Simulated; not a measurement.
# Ba3P2O8, PBE: a self-consistent calculation at fixed positions

Program: an electronic-structure code (development build), plane waves with its own PAW datasets. The cell is strained, with displaced atoms. It was generated, and needn't be a real material.

## Input

Lengths are in Å, energies in eV and positions fractional. Keys for the starting density, mixing and convergence are left out.

```yaml
crystal:
  lattice:
    - [5.641712, 0.000765, -0.003645]
    - [-2.820194, 4.88511, 0.002632]
    - [-2.825187, 1.629282, 7.047069]
  atoms:
    - { symbol: Ba, position: [0.00564, 0.998865, 0.993091] }
    - { symbol: Ba, position: [0.224615, 0.781787, 0.631577] }
    - { symbol: Ba, position: [0.83291, 0.207297, 0.399037] }
    - { symbol: P, position: [0.380867, 0.585225, 0.204079] }
    - { symbol: P, position: [0.607295, 0.449851, 0.777527] }
    - { symbol: O, position: [0.364846, 0.668391, 0.999546] }
    - { symbol: O, position: [0.631923, 0.296077, 0.004602] }
    - { symbol: O, position: [0.279058, 0.69204, 0.301045] }
    - { symbol: O, position: [0.283991, 0.263294, 0.308549] }
    - { symbol: O, position: [0.755536, 0.711824, 0.299023] }
    - { symbol: O, position: [0.738405, 0.337599, 0.708839] }
    - { symbol: O, position: [0.28314, 0.302156, 0.700581] }
    - { symbol: O, position: [0.69557, 0.719683, 0.688125] }
kpoints:
  mp_grid: { grid: [4, 4, 3], shift: [0.5, 0.5, 0.5] }
magnetization:
  spin_polarized: false
scf:
  occupations: { method: fermi_dirac }
  lower_state_search: "off"
hamiltonian:
  pseudopotentials: { kind: paw }
  xc: pbe
basis:
  ecutwfc: 420
```

## Result

- Free energy: -23912.8366 eV per cell, -1839.4490 eV per atom (its zero depends on the PAW datasets)
- Energy extrapolated to zero smearing: -23912.8366 eV per cell
- Valence electrons: 88
- k-points at the start of the run: 24
- Spin: not polarised

Electrons near each atom are the smooth valence density's integral over a sphere (radii in Å: Ba 1.40, P 1.39, O 0.95). The spheres may overlap, only waves up to 11 Å⁻¹ are summed, and the values aren't ionic charges.

| Atom | Electrons |
|---|---|
| Ba 1 | 7.35 |
| Ba 2 | 7.38 |
| Ba 3 | 7.37 |
| P 4 | 9.22 |
| P 5 | 10.79 |
| O 6 | 5.95 |
| O 7 | 5.74 |
| O 8 | 5.92 |
| O 9 | 5.83 |
| O 10 | 5.67 |
| O 11 | 5.96 |
| O 12 | 5.90 |
| O 13 | 6.16 |

Long-wave Fourier components of the smooth valence density, as the integral over the cell of the density times exp(-iG·r), in electrons:

| h k l | d, Å | Re | Im |
|---|---|---|---|
| 0 0 1 | 7.045 | -1.56 | 1.37 |
| 1 -1 -1 | 4.761 | -6.79 | -0.98 |
| 1 0 0 | 4.760 | -6.97 | -1.08 |
| 0 1 0 | 4.760 | -10.1 | 0.61 |
| 1 0 -1 | 4.437 | 2.27 | 1.77 |
| 0 1 1 | 4.435 | 5.17 | -2.06 |
| 1 -1 0 | 4.432 | 6.39 | 1.48 |
| 1 -1 -2 | 3.589 | -5.91 | 1.30 |
| 0 1 -1 | 3.587 | -3.35 | 1.64 |
| 1 0 1 | 3.586 | -9.34 | -2.23 |
| 0 0 2 | 3.522 | -12.0 | -0.15 |
| 1 0 -2 | 3.198 | 5.68 | -1.89 |
| 0 1 2 | 3.197 | 14.0 | -0.28 |
| 1 -1 1 | 3.195 | 8.18 | -0.93 |

This state isn't known to be the ground state.
